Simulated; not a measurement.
# Ba3MgNb2O9, r2SCAN: a self-consistent calculation at fixed positions

Program: an electronic-structure code (development build), plane waves with its own PAW datasets. The cell matches entry 4000398 of the Crystallography Open Database, at 1.028 times its volume per atom.

## Input

Lengths are in Å, energies in eV and positions fractional. Keys for the starting density, mixing and convergence are left out.

```yaml
crystal:
  lattice:
    - [5.8296946, 0.0, 0.0]
    - [-2.9148473, 5.04866588, 0.0]
    - [0.0, 0.0, 7.15420124]
  atoms:
    - { symbol: Ba, position: [0.33333, 0.66667, 0.66814] }
    - { symbol: Ba, position: [0.66667, 0.33333, 0.33186] }
    - { symbol: Ba, position: [0.0, 0.0, 0.0] }
    - { symbol: Mg, position: [0.0, 0.0, 0.5] }
    - { symbol: Nb, position: [0.33333, 0.66667, 0.17921] }
    - { symbol: Nb, position: [0.66667, 0.33333, 0.82079] }
    - { symbol: O, position: [0.5, 0.0, 0.0] }
    - { symbol: O, position: [0.0, 0.5, 0.0] }
    - { symbol: O, position: [0.5, 0.5, 0.0] }
    - { symbol: O, position: [0.17061, 0.34122, 0.3257] }
    - { symbol: O, position: [0.65878, 0.82939, 0.3257] }
    - { symbol: O, position: [0.17061, 0.82939, 0.3257] }
    - { symbol: O, position: [0.34122, 0.17061, 0.6743] }
    - { symbol: O, position: [0.82939, 0.65878, 0.6743] }
    - { symbol: O, position: [0.82939, 0.17061, 0.6743] }
kpoints:
  mp_grid: { grid: [4, 4, 3], shift: [0.0, 0.0, 0.0] }
magnetization:
  spin_polarized: false
scf:
  occupations: { method: fermi_dirac }
  lower_state_search: "off"
hamiltonian:
  pseudopotentials: { kind: paw }
  xc: r2scan
basis:
  ecutwfc: 500
```

## Result

- Free energy: -34089.0342 eV per cell, -2272.6023 eV per atom (its zero depends on the PAW datasets)
- Energy extrapolated to zero smearing: -34089.0342 eV per cell
- Valence electrons: 120
- k-points at the start of the run: 9
- Spin: not polarised

Electrons near each atom are the smooth valence density's integral over a sphere (radii in Å: Ba 1.40, Mg 1.40, Nb 1.40, O 0.95). The spheres may overlap, only waves up to 11 Å⁻¹ are summed, and the values aren't ionic charges.

| Atom | Electrons |
|---|---|
| Ba 1 | 7.37 |
| Ba 2 | 7.37 |
| Ba 3 | 7.37 |
| Mg 4 | 9.43 |
| Nb 5 | 11.84 |
| Nb 6 | 11.84 |
| O 7 | 5.74 |
| O 8 | 5.74 |
| O 9 | 5.74 |
| O 10 | 5.75 |
| O 11 | 5.75 |
| O 12 | 5.75 |
| O 13 | 5.75 |
| O 14 | 5.75 |
| O 15 | 5.75 |

Long-wave Fourier components of the smooth valence density, as its integral over the cell times exp(-iG·r), in electrons:

| h k l | d, Å | Re | Im |
|---|---|---|---|
| 0 0 1 | 7.154 | 2.06 | 0.00 |
| 1 0 0 | 5.049 | -2.20 | 0.00 |
| 1 -1 0 | 5.049 | -2.20 | 0.00 |
| 0 1 0 | 5.049 | -2.20 | 0.00 |
| 0 1 1 | 4.125 | 3.09 | 0.00 |
| 0 1 -1 | 4.125 | -24.9 | 0.00 |
| 1 0 1 | 4.125 | -24.9 | 0.00 |
| 1 0 -1 | 4.125 | 3.09 | 0.00 |
| 1 -1 1 | 4.125 | 3.09 | 0.00 |
| 1 -1 -1 | 4.125 | -24.9 | 0.00 |
| 0 0 2 | 3.577 | -4.83 | 0.00 |
| 0 1 2 | 2.919 | 16.0 | 0.00 |
| 0 1 -2 | 2.919 | 2.67 | 0.00 |
| 1 0 2 | 2.919 | 2.67 | 0.00 |

This state isn't known to be the ground state.
